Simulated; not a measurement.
# Ge4C4Hf2P, LDA +U: a self-consistent calculation at fixed positions

Program: an electronic-structure code (development build), plane waves with its own PAW datasets. The cell is a crystal's, with a point defect. It was generated, and needn't be a real material.

## Input

Lengths are in Å, energies in eV and positions fractional. Keys for the starting density, mixing and convergence are left out.

```yaml
crystal:
  lattice:
    - [6.133204, 3.55912, -0.009808]
    - [-2.025297, 3.526031, -0.025321]
    - [2.066367, 3.50295, 6.529554]
  atoms:
    - { symbol: Ge, position: [0.039407, 0.347241, 0.280733] }
    - { symbol: Ge, position: [0.537179, 0.879869, 0.255916] }
    - { symbol: Ge, position: [0.48582, 0.137861, 0.704337] }
    - { symbol: Ge, position: [0.959073, 0.644091, 0.733706] }
    - { symbol: C, position: [0.324381, 0.693192, 0.650828] }
    - { symbol: C, position: [0.839783, 0.180297, 0.658835] }
    - { symbol: C, position: [0.153413, 0.827199, 0.347504] }
    - { symbol: C, position: [0.646468, 0.325514, 0.350794] }
    - { symbol: Hf, position: [0.001614, 0.029195, 0.987534] }
    - { symbol: Hf, position: [0.497345, 0.485926, 0.994882] }
    - { symbol: P, position: [0.731578, 0.59397, 0.465847] }
kpoints:
  mp_grid: { grid: [3, 5, 3], shift: [0.0, 0.0, 0.0] }
magnetization:
  spin_polarized: false
scf:
  occupations: { method: fermi_dirac }
  lower_state_search: "off"
hamiltonian:
  pseudopotentials: { kind: paw }
  xc: lda
  hubbard:
    projectors: all-electron-ortho-atomic
    sites: [{ species: C, l: p, u_eff: 1.48 }]
basis:
  ecutwfc: 420
```

## Result

- Free energy: -49492.1043 eV per cell, -4499.2822 eV per atom (its zero depends on the PAW datasets)
- Energy extrapolated to zero smearing: -49491.9893 eV per cell
- Valence electrons: 129
- k-points at the start of the run: 23
- Spin: not polarised

Electrons near each atom are the smooth valence density's integral over a sphere (radii in Å: Ge 1.40, C 1.06, Hf 1.40, P 1.39). The spheres may overlap, only waves up to 11 Å⁻¹ are summed, and the values aren't ionic charges.

| Atom | Electrons |
|---|---|
| Ge 1 | 12.99 |
| Ge 2 | 12.86 |
| Ge 3 | 13.06 |
| Ge 4 | 12.89 |
| C 5 | 3.22 |
| C 6 | 3.32 |
| C 7 | 3.24 |
| C 8 | 3.57 |
| Hf 9 | 23.67 |
| Hf 10 | 23.69 |
| P 11 | 4.96 |

Eigenvalues of the Hubbard occupation matrices (for one spin):

- C 5 2p: 0.44 0.47 0.48
- C 6 2p: 0.46 0.49 0.49
- C 7 2p: 0.44 0.47 0.48
- C 8 2p: 0.47 0.49 0.55

Long-wave Fourier components of the smooth valence density, as its integral over the cell times exp(-iG·r), in electrons:

| h k l | d, Å | Re | Im |
|---|---|---|---|
| 0 0 1 | 6.547 | 26.9 | 1.50 |
| 1 0 0 | 6.242 | -0.68 | 4.87 |
| 1 0 1 | 6.228 | -0.61 | -1.76 |
| 0 1 0 | 3.897 | -0.20 | -5.12 |
| 0 1 1 | 3.869 | 0.11 | -4.21 |
| 1 0 -1 | 3.721 | 1.97 | -3.87 |
| 1 0 2 | 3.712 | -1.45 | 7.92 |
| 2 0 1 | 3.546 | 12.2 | 3.54 |
| 1 1 1 | 3.534 | 13.0 | 2.77 |
| 1 -1 0 | 3.521 | 13.8 | -0.03 |
| 0 0 2 | 3.273 | -3.07 | 2.01 |
| 1 1 0 | 3.126 | 12.6 | -1.49 |
| 2 0 0 | 3.121 | 65.3 | -3.19 |
| 2 0 2 | 3.114 | 13.6 | 3.29 |

This state isn't known to be the ground state.
